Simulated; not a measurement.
# Mn2S4Cs4, a composed functional: a self-consistent calculation at fixed positions

Program: an electronic-structure code (development build), plane waves with its own PAW datasets. The cell is strained, with displaced atoms. It was generated, and needn't be a real material.

## Input

Lengths are in Å, energies in eV and positions fractional. Keys for the starting density, mixing and convergence are left out.

```yaml
crystal:
  lattice:
    - [-0.080387, -0.123265, 6.483578]
    - [7.479276, -0.184117, -0.095114]
    - [3.612662, 6.696036, -3.421768]
  atoms:
    - { symbol: Mn, position: [0.261462, 0.009899, 0.979733] }
    - { symbol: Mn, position: [0.699438, 0.983186, 0.999634] }
    - { symbol: S, position: [0.92231, 0.267821, 0.827917] }
    - { symbol: S, position: [0.10796, 0.742852, 0.183342] }
    - { symbol: S, position: [0.602907, 0.074553, 0.217692] }
    - { symbol: S, position: [0.435404, 0.909524, 0.808243] }
    - { symbol: Cs, position: [0.163575, 0.188361, 0.284982] }
    - { symbol: Cs, position: [0.867999, 0.808582, 0.701822] }
    - { symbol: Cs, position: [0.330035, 0.515509, 0.666318] }
    - { symbol: Cs, position: [0.596898, 0.522035, 0.295624] }
kpoints:
  mp_grid: { grid: [3, 3, 3], shift: [0.0, 0.5, 0.5] }
magnetization:
  spin_polarized: false
scf:
  occupations: { method: cold, width: 0.0816 }
  lower_state_search: "off"
hamiltonian:
  pseudopotentials: { kind: paw }
  xc: { exchange: { pbe: 0.53, rpw86: 0.47 }, correlation: lda }
basis:
  ecutwfc: 420
```

## Result

- Free energy: -34621.2427 eV per cell, -3462.1243 eV per atom (its zero depends on the PAW datasets)
- Energy extrapolated to zero smearing: -34621.2500 eV per cell
- Valence electrons: 90
- k-points at the start of the run: 14
- Spin: not polarised

Electrons near each atom are the smooth valence density's integral over a sphere (radii in Å: Mn 1.40, S 1.32, Cs 1.40). The spheres may overlap, only waves up to 11 Å⁻¹ are summed, and the values aren't ionic charges.

| Atom | Electrons |
|---|---|
| Mn 1 | 14.27 |
| Mn 2 | 14.53 |
| S 3 | 5.29 |
| S 4 | 5.31 |
| S 5 | 5.33 |
| S 6 | 5.55 |
| Cs 7 | 6.72 |
| Cs 8 | 6.72 |
| Cs 9 | 6.70 |
| Cs 10 | 6.72 |

Long-wave Fourier components of the smooth valence density, as its integral over the cell times exp(-iG·r), in electrons:

| h k l | d, Å | Re | Im |
|---|---|---|---|
| 0 0 1 | 6.716 | 26.0 | 0.47 |
| 0 1 0 | 6.673 | 27.1 | 2.70 |
| 0 1 1 | 6.394 | 25.9 | 1.08 |
| 1 0 -1 | 5.928 | -2.83 | -2.43 |
| 1 0 0 | 5.747 | -6.06 | -3.02 |
| 1 -1 -1 | 4.960 | -4.29 | 1.83 |
| 1 1 0 | 4.831 | -5.75 | 0.14 |
| 1 1 -1 | 4.043 | -7.32 | -1.51 |
| 1 -1 0 | 3.996 | -0.41 | 2.50 |
| 1 -1 -2 | 3.984 | -6.82 | 0.38 |
| 0 1 -1 | 3.929 | 32.3 | -1.33 |
| 1 1 1 | 3.812 | -6.74 | -4.66 |
| 0 1 2 | 3.758 | 28.8 | 4.59 |
| 1 0 -2 | 3.754 | -3.81 | 1.58 |

This state isn't known to be the ground state.
